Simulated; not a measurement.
# Ge, PBE: a self-consistent calculation at fixed positions

Program: an electronic-structure code (development build), plane waves with its own PAW datasets. The system is an isolated atom, molecule or cluster in a periodic box.

## Input

Lengths are in Å, energies in eV and positions fractional. Keys for the starting density, mixing and convergence are left out.

```yaml
crystal:
  lattice:
    - [6.545605, 0.0, 0.0]
    - [0.0, 9.041679, 0.0]
    - [0.0, 0.0, 9.046517]
  atoms:
    - { symbol: Ge, position: [0.372294, 0.026205, 0.10364] }
kpoints:
  mp_grid: { grid: [1, 1, 1], shift: [0.0, 0.0, 0.0] }
magnetization:
  spin_polarized: false
scf:
  occupations: { method: fermi_dirac }
  lower_state_search: "off"
hamiltonian:
  pseudopotentials: { kind: paw }
  xc: pbe
basis:
  ecutwfc: 420
```

## Result

- Free energy: -4290.8099 eV per cell, -4290.8099 eV per atom (its zero depends on the PAW datasets)
- Energy extrapolated to zero smearing: -4290.6209 eV per cell
- Valence electrons: 14
- k-points at the start of the run: 1
- Spin: not polarised

Electrons near each atom are the smooth valence density's integral over a sphere (radii in Å: Ge 1.40). The spheres may overlap, only waves up to 11 Å⁻¹ are summed, and the values aren't ionic charges.

| Atom | Electrons |
|---|---|
| Ge 1 | 12.31 |

Long-wave Fourier components of the smooth valence density, as its integral over the cell times exp(-iG·r), in electrons:

| h k l | d, Å | Re | Im |
|---|---|---|---|
| 0 0 1 | 9.046 | 10.5 | -8.00 |
| 0 1 0 | 9.042 | 13.0 | -2.16 |
| 1 0 0 | 6.546 | -8.80 | -9.11 |
| 0 1 1 | 6.395 | 8.58 | -9.12 |
| 0 1 -1 | 6.395 | 11.1 | 5.86 |
| 1 0 1 | 5.303 | -11.9 | -1.82 |
| 1 0 -1 | 5.303 | -1.41 | -12.0 |
| 1 1 0 | 5.302 | -9.69 | -7.18 |
| 1 -1 0 | 5.302 | -6.84 | -9.93 |
| 1 1 1 | 4.574 | -11.5 | 0.15 |
| 1 1 -1 | 4.574 | -3.21 | -11.1 |
| 1 -1 1 | 4.574 | -11.0 | -3.58 |
| 1 -1 -1 | 4.574 | 0.55 | -11.5 |
| 0 0 2 | 4.523 | 3.03 | -11.0 |

This state isn't known to be the ground state.
